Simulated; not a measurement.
# Pt4Cd2Se6, a composed functional: a self-consistent calculation at fixed positions

Program: an electronic-structure code (development build), plane waves with its own PAW datasets. The cell is a known structure type with other elements put in, then strained and with its atoms displaced. It was generated, and needn't be a real material.

## Input

Lengths are in Å, energies in eV and positions fractional. Keys for the starting density, mixing and convergence are left out.

```yaml
crystal:
  lattice:
    - [7.223832, 0.067358, -0.081761]
    - [0.067358, 7.692061, 0.057092]
    - [-0.058925, 0.041146, 5.256511]
  atoms:
    - { symbol: Pt, position: [0.003929, 0.98814, 0.967025] }
    - { symbol: Pt, position: [0.501952, 0.039438, 0.974522] }
    - { symbol: Pt, position: [0.997522, 0.496959, 0.961872] }
    - { symbol: Pt, position: [0.495508, 0.512418, 0.966929] }
    - { symbol: Cd, position: [0.352908, 0.666266, 0.348611] }
    - { symbol: Cd, position: [0.684891, 0.336736, 0.665765] }
    - { symbol: Se, position: [0.798565, 0.184608, 0.222313] }
    - { symbol: Se, position: [0.815642, 0.638835, 0.190238] }
    - { symbol: Se, position: [0.316817, 0.175854, 0.24421] }
    - { symbol: Se, position: [0.158926, 0.800106, 0.701726] }
    - { symbol: Se, position: [0.620892, 0.819245, 0.749837] }
    - { symbol: Se, position: [0.176175, 0.360613, 0.720477] }
kpoints:
  mp_grid: { grid: [3, 3, 4], shift: [0.0, 0.0, 0.0] }
magnetization:
  spin_polarized: false
scf:
  occupations: { method: fermi_dirac }
  lower_state_search: "off"
hamiltonian:
  pseudopotentials: { kind: paw }
  xc: { exchange: { rpw86: 0.84, pbe: 0.16 }, correlation: lyp }
basis:
  ecutwfc: 420
```

## Result

- Free energy: -99858.3694 eV per cell, -8321.5308 eV per atom (its zero depends on the PAW datasets)
- Energy extrapolated to zero smearing: -99858.2234 eV per cell
- Valence electrons: 208
- k-points at the start of the run: 19
- Spin: not polarised

Electrons near each atom are the smooth valence density's integral over a sphere (radii in Å: Pt 1.40, Cd 1.40, Se 1.40). The spheres may overlap, only waves up to 11 Å⁻¹ are summed, and the values aren't ionic charges.

| Atom | Electrons |
|---|---|
| Pt 1 | 16.84 |
| Pt 2 | 17.13 |
| Pt 3 | 17.51 |
| Pt 4 | 16.86 |
| Cd 5 | 18.73 |
| Cd 6 | 18.74 |
| Se 7 | 14.90 |
| Se 8 | 15.35 |
| Se 9 | 15.05 |
| Se 10 | 15.04 |
| Se 11 | 15.06 |
| Se 12 | 15.34 |

Long-wave Fourier components of the smooth valence density, as its integral over the cell times exp(-iG·r), in electrons:

| h k l | d, Å | Re | Im |
|---|---|---|---|
| 0 1 0 | 7.690 | -15.0 | -0.99 |
| 1 0 0 | 7.222 | -10.2 | 0.46 |
| 1 1 0 | 5.313 | 8.42 | -2.50 |
| 0 0 1 | 5.255 | 41.6 | 13.3 |
| 1 -1 0 | 5.217 | -10.6 | -0.51 |
| 0 1 1 | 4.371 | 2.69 | -7.28 |
| 0 1 -1 | 4.308 | 11.3 | 0.44 |
| 1 0 -1 | 4.296 | 6.71 | 8.03 |
| 1 0 1 | 4.204 | 8.89 | 14.1 |
| 0 2 0 | 3.845 | -2.58 | -7.75 |
| 1 -1 -1 | 3.753 | 12.7 | -1.98 |
| 1 1 -1 | 3.748 | -16.0 | 2.01 |
| 1 1 1 | 3.725 | -23.7 | 2.71 |
| 1 -1 1 | 3.653 | 7.25 | -11.7 |

This state isn't known to be the ground state.
